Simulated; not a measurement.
# O6Se2Ag6C2, PBE: a self-consistent calculation at fixed positions

Program: an electronic-structure code (development build), plane waves with its own PAW datasets. The cell is a known structure type with other elements put in, then strained and with its atoms displaced. It was generated, and needn't be a real material.

## Input

Lengths are in Å, energies in eV and positions fractional. Keys for the starting density, mixing and convergence are left out.

```yaml
crystal:
  lattice:
    - [4.13783, 2.487804, 3.877337]
    - [-4.027974, 2.384837, 3.821074]
    - [-0.034244, -4.985014, 3.921621]
  atoms:
    - { symbol: O, position: [0.190093, 0.144181, 0.841447] }
    - { symbol: O, position: [0.856689, 0.193601, 0.134877] }
    - { symbol: O, position: [0.13516, 0.844133, 0.182185] }
    - { symbol: O, position: [0.351067, 0.624616, 0.685007] }
    - { symbol: O, position: [0.648838, 0.68638, 0.348098] }
    - { symbol: O, position: [0.67847, 0.341457, 0.62578] }
    - { symbol: Se, position: [0.99752, 0.000203, 0.990269] }
    - { symbol: Se, position: [0.498059, 0.496571, 0.49768] }
    - { symbol: Ag, position: [0.987542, 0.832928, 0.518512] }
    - { symbol: Ag, position: [0.52576, 0.980574, 0.830738] }
    - { symbol: Ag, position: [0.833726, 0.509665, 0.984394] }
    - { symbol: Ag, position: [0.022474, 0.325615, 0.492706] }
    - { symbol: Ag, position: [0.338124, 0.484348, 0.020338] }
    - { symbol: Ag, position: [0.488693, 0.014009, 0.34072] }
    - { symbol: C, position: [0.849946, 0.847446, 0.857115] }
    - { symbol: C, position: [0.349804, 0.359001, 0.351859] }
kpoints:
  mp_grid: { grid: [3, 3, 3], shift: [0.5, 0.5, 0.0] }
magnetization:
  spin_polarized: false
scf:
  occupations: { method: fermi_dirac }
  lower_state_search: "off"
hamiltonian:
  pseudopotentials: { kind: paw }
  xc: pbe
basis:
  ecutwfc: 420
```

## Result

- Free energy: -60368.5564 eV per cell, -3773.0348 eV per atom (its zero depends on the PAW datasets)
- Energy extrapolated to zero smearing: -60368.4137 eV per cell
- Valence electrons: 190
- k-points at the start of the run: 14
- Spin: not polarised

Electrons near each atom are the smooth valence density's integral over a sphere (radii in Å: O 0.95, Se 1.40, Ag 1.40, C 1.06). The spheres may overlap, only waves up to 11 Å⁻¹ are summed, and the values aren't ionic charges.

| Atom | Electrons |
|---|---|
| O 1 | 5.68 |
| O 2 | 5.77 |
| O 3 | 5.72 |
| O 4 | 5.79 |
| O 5 | 5.70 |
| O 6 | 5.85 |
| Se 7 | 17.47 |
| Se 8 | 18.01 |
| Ag 9 | 17.92 |
| Ag 10 | 18.04 |
| Ag 11 | 18.10 |
| Ag 12 | 17.97 |
| Ag 13 | 17.95 |
| Ag 14 | 18.04 |
| C 15 | 4.06 |
| C 16 | 4.05 |

Long-wave Fourier components of the smooth valence density, as its integral over the cell times exp(-iG·r), in electrons:

| h k l | d, Å | Re | Im |
|---|---|---|---|
| 0 0 1 | 6.309 | -1.28 | 1.77 |
| 1 0 0 | 6.145 | -0.19 | 0.78 |
| 0 1 0 | 5.988 | -0.27 | -1.18 |
| 1 0 1 | 4.538 | 4.05 | 1.60 |
| 1 1 0 | 4.530 | 3.86 | 0.26 |
| 0 1 1 | 4.522 | 2.66 | 1.18 |
| 1 0 -1 | 4.277 | 9.83 | 0.35 |
| 0 1 -1 | 4.184 | 6.38 | -1.01 |
| 1 -1 0 | 4.082 | 10.1 | 2.18 |
| 1 1 1 | 3.873 | 0.87 | -1.42 |
| 1 1 -1 | 3.514 | 1.10 | -0.25 |
| 1 -1 -1 | 3.449 | 0.68 | 0.13 |
| 1 -1 1 | 3.406 | -1.49 | 0.95 |
| 0 0 2 | 3.155 | 49.1 | 19.3 |

This state isn't known to be the ground state.
